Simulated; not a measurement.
# Se2Na4, a composed functional: a self-consistent calculation at fixed positions

Program: an electronic-structure code (development build), plane waves with its own PAW datasets. The cell is strained, with displaced atoms. It was generated, and needn't be a real material.

## Input

Lengths are in Å, energies in eV and positions fractional. Keys for the starting density, mixing and convergence are left out.

```yaml
crystal:
  lattice:
    - [-3.548876, 0.035609, 3.432429]
    - [3.476247, 0.003863, 3.3598]
    - [-0.031746, 6.920106, 0.039472]
  atoms:
    - { symbol: Se, position: [0.96454, 0.933138, 0.96206] }
    - { symbol: Se, position: [0.530191, 0.479296, 0.45814] }
    - { symbol: Na, position: [0.911781, 0.470687, 0.190793] }
    - { symbol: Na, position: [0.474186, 0.914404, 0.727187] }
    - { symbol: Na, position: [0.060604, 0.569839, 0.793431] }
    - { symbol: Na, position: [0.502733, 0.974705, 0.268327] }
kpoints:
  mp_grid: { grid: [4, 4, 3], shift: [0.0, 0.5, 0.0] }
magnetization:
  spin_polarized: false
scf:
  occupations: { method: fermi_dirac }
  lower_state_search: "off"
hamiltonian:
  pseudopotentials: { kind: paw }
  xc: { exchange: { slater: 0.38, pbe: 0.62 }, correlation: pbesol }
basis:
  ecutwfc: 420
```

## Result

- Free energy: -16766.1604 eV per cell, -2794.3601 eV per atom (its zero depends on the PAW datasets)
- Energy extrapolated to zero smearing: -16766.1604 eV per cell
- Valence electrons: 68
- k-points at the start of the run: 24
- Spin: not polarised

Electrons near each atom are the smooth valence density's integral over a sphere (radii in Å: Se 1.40, Na 1.40). The spheres may overlap, only waves up to 11 Å⁻¹ are summed, and the values aren't ionic charges.

| Atom | Electrons |
|---|---|
| Se 1 | 15.12 |
| Se 2 | 15.01 |
| Na 3 | 8.38 |
| Na 4 | 8.28 |
| Na 5 | 8.61 |
| Na 6 | 8.31 |

Long-wave Fourier components of the smooth valence density, as its integral over the cell times exp(-iG·r), in electrons:

| h k l | d, Å | Re | Im |
|---|---|---|---|
| 0 0 1 | 6.920 | 3.12 | -0.16 |
| 1 0 0 | 4.934 | -1.68 | 5.83 |
| 0 1 0 | 4.832 | -1.40 | 10.9 |
| 1 0 1 | 4.045 | 38.0 | 8.41 |
| 1 0 -1 | 3.990 | 22.9 | -5.89 |
| 0 1 1 | 3.965 | 9.11 | 11.9 |
| 0 1 -1 | 3.958 | 26.0 | 0.92 |
| 1 -1 0 | 3.512 | -3.79 | -5.31 |
| 0 0 2 | 3.460 | -3.73 | 9.99 |
| 1 1 0 | 3.395 | -0.87 | 1.31 |
| 1 -1 1 | 3.143 | -5.60 | -0.68 |
| 1 -1 -1 | 3.120 | 1.53 | 0.08 |
| 1 1 1 | 3.062 | -10.9 | 8.49 |
| 1 1 -1 | 3.035 | 3.73 | 6.51 |

This state isn't known to be the ground state.
